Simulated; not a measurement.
# Li7F8, r2SCAN: a self-consistent calculation at fixed positions

Program: an electronic-structure code (development build), plane waves with its own PAW datasets. The cell is a crystal's, with a point defect. It was generated, and needn't be a real material.

## Input

Lengths are in Å, energies in eV and positions fractional. Keys for the starting density, mixing and convergence are left out.

```yaml
crystal:
  lattice:
    - [0.0, 4.05593048, 4.05593048]
    - [4.05593048, 0.0, 4.05593048]
    - [4.05593048, 4.05593048, 0.0]
  atoms:
    - { symbol: Li, position: [0.0, 0.0, 0.5] }
    - { symbol: Li, position: [0.0, 0.5, 0.0] }
    - { symbol: Li, position: [0.0, 0.5, 0.5] }
    - { symbol: Li, position: [0.5, 0.0, 0.0] }
    - { symbol: Li, position: [0.5, 0.0, 0.5] }
    - { symbol: Li, position: [0.5, 0.5, 0.0] }
    - { symbol: Li, position: [0.5, 0.5, 0.5] }
    - { symbol: F, position: [0.25, 0.25, 0.25] }
    - { symbol: F, position: [0.25, 0.25, 0.75], spin: 0.1667 }
    - { symbol: F, position: [0.25, 0.75, 0.25], spin: 0.1667 }
    - { symbol: F, position: [0.25, 0.75, 0.75], spin: 0.1667 }
    - { symbol: F, position: [0.75, 0.25, 0.25], spin: 0.1667 }
    - { symbol: F, position: [0.75, 0.25, 0.75], spin: 0.1667 }
    - { symbol: F, position: [0.75, 0.75, 0.25], spin: 0.1667 }
    - { symbol: F, position: [0.75, 0.75, 0.75] }
kpoints:
  mp_grid: { grid: [4, 4, 4], shift: [0.0, 0.0, 0.0] }
magnetization:
  spin_polarized: true
scf:
  occupations: { method: fermi_dirac }
hamiltonian:
  pseudopotentials: { kind: paw }
  xc: r2scan
basis:
  ecutwfc: 500
```

## Result

- Free energy: -7934.0529 eV per cell, -528.9369 eV per atom (its zero depends on the PAW datasets)
- Energy extrapolated to zero smearing: -7933.9470 eV per cell
- Valence electrons: 77
- k-points at the start of the run: 8
- Spin: collinear
- Total spin moment of the cell: about 0.9 μB

Electrons near each atom are the smooth valence density's integral over a sphere (radii in Å: Li 1.40, F 0.96). The spheres may overlap, only waves up to 11 Å⁻¹ are summed, and the values aren't ionic charges. The spin moments are the program's own, from other spheres that don't overlap.

| Atom | Electrons | Spin moment, μB |
|---|---|---|
| Li 1 | 3.47 | 0.00 |
| Li 2 | 3.47 | 0.00 |
| Li 3 | 3.47 | 0.00 |
| Li 4 | 3.47 | 0.00 |
| Li 5 | 3.47 | 0.00 |
| Li 6 | 3.47 | 0.00 |
| Li 7 | 3.50 | 0.00 |
| F 8 | 6.77 | 0.02 |
| F 9 | 6.70 | 0.15 |
| F 10 | 6.70 | 0.15 |
| F 11 | 6.70 | 0.15 |
| F 12 | 6.70 | 0.15 |
| F 13 | 6.70 | 0.15 |
| F 14 | 6.70 | 0.15 |
| F 15 | 6.77 | 0.02 |

Long-wave Fourier components of the smooth valence density, as its integral over the cell times exp(-iG·r), in electrons:

| h k l | d, Å | Re | Im |
|---|---|---|---|
| 0 0 1 | 4.683 | -2.23 | 0.00 |
| 0 1 0 | 4.683 | -2.23 | 0.00 |
| 1 0 0 | 4.683 | -2.23 | 0.00 |
| 1 1 1 | 4.683 | -2.23 | 0.00 |
| 0 1 1 | 4.056 | -2.16 | 0.00 |
| 1 0 1 | 4.056 | -2.16 | 0.00 |
| 1 1 0 | 4.056 | -2.16 | 0.00 |
| 0 1 -1 | 2.868 | -1.74 | 0.00 |
| 1 0 -1 | 2.868 | -1.74 | 0.00 |
| 1 1 2 | 2.868 | -1.74 | 0.00 |
| 1 2 1 | 2.868 | -1.74 | 0.00 |
| 1 -1 0 | 2.868 | -1.74 | 0.00 |
| 2 1 1 | 2.868 | -1.74 | 0.00 |
| 0 1 2 | 2.446 | -1.65 | 0.00 |

This state isn't known to be the ground state.
